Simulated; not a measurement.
# Cs2La2Zn2Te6, PBE: a self-consistent calculation at fixed positions

Program: an electronic-structure code (development build), plane waves with its own PAW datasets. The cell is a slab in vacuum. It was generated, and needn't be a real material.

## Input

Lengths are in Å, energies in eV and positions fractional. Keys for the starting density, mixing and convergence are left out.

```yaml
crystal:
  lattice:
    - [4.53508, 0.0, 0.0]
    - [6.0e-05, 12.525912, 0.0]
    - [0.0, 0.0, 20.015401]
  atoms:
    - { symbol: Cs, position: [0.211189, 0.256242, 0.376617] }
    - { symbol: Cs, position: [0.693371, 0.751201, 0.357225] }
    - { symbol: La, position: [0.153619, 0.008695, 0.155219] }
    - { symbol: La, position: [0.177402, 0.478361, 0.149777] }
    - { symbol: Zn, position: [0.668282, 0.248124, 0.185207] }
    - { symbol: Zn, position: [0.692664, 0.747016, 0.120317] }
    - { symbol: Te, position: [0.69015, 0.043446, 0.255431] }
    - { symbol: Te, position: [0.678665, 0.565992, 0.046681] }
    - { symbol: Te, position: [0.6644, 0.936482, 0.044813] }
    - { symbol: Te, position: [0.715051, 0.426469, 0.27524] }
    - { symbol: Te, position: [0.206542, 0.25624, 0.103165] }
    - { symbol: Te, position: [0.139212, 0.755885, 0.204337] }
kpoints:
  mp_grid: { grid: [4, 2, 1], shift: [0.5, 0.5, 0.0] }
magnetization:
  spin_polarized: false
scf:
  occupations: { method: fermi_dirac }
  lower_state_search: "off"
hamiltonian:
  pseudopotentials: { kind: paw }
  xc: pbe
basis:
  ecutwfc: 420
```

## Result

- Free energy: -72370.4401 eV per cell, -6030.8700 eV per atom (its zero depends on the PAW datasets)
- Energy extrapolated to zero smearing: -72370.4256 eV per cell
- Valence electrons: 160
- k-points at the start of the run: 4
- Spin: not polarised

Electrons near each atom are the smooth valence density's integral over a sphere (radii in Å: Cs 1.40, La 1.40, Zn 1.40, Te 1.40). The spheres may overlap, only waves up to 11 Å⁻¹ are summed, and the values aren't ionic charges.

| Atom | Electrons |
|---|---|
| Cs 1 | 6.68 |
| Cs 2 | 6.67 |
| La 3 | 8.18 |
| La 4 | 8.15 |
| Zn 5 | 11.01 |
| Zn 6 | 11.05 |
| Te 7 | 14.20 |
| Te 8 | 14.12 |
| Te 9 | 14.09 |
| Te 10 | 14.11 |
| Te 11 | 14.19 |
| Te 12 | 14.16 |

Long-wave Fourier components of the smooth valence density, as the integral over the cell of the density times exp(-iG·r), in electrons:

| h k l | d, Å | Re | Im |
|---|---|---|---|
| 0 0 1 | 20.015 | 58.7 | -114 |
| 0 1 0 | 12.526 | 0.88 | -0.67 |
| 0 1 1 | 10.618 | -4.19 | 7.27 |
| 0 1 -1 | 10.618 | 6.95 | 9.88 |
| 0 0 2 | 10.008 | -28.5 | -56.1 |
| 0 1 2 | 7.819 | 1.54 | 8.17 |
| 0 1 -2 | 7.819 | -6.91 | 13.5 |
| 0 0 3 | 6.672 | -11.9 | -15.5 |
| 0 2 0 | 6.263 | -6.68 | 7.08 |
| 0 2 1 | 5.977 | 13.5 | 9.20 |
| 0 2 -1 | 5.977 | 1.19 | -10.4 |
| 0 1 3 | 5.889 | 0.67 | 8.83 |
| 0 1 -3 | 5.889 | -9.68 | -0.02 |
| 0 2 2 | 5.309 | 5.14 | 1.53 |

This state isn't known to be the ground state.
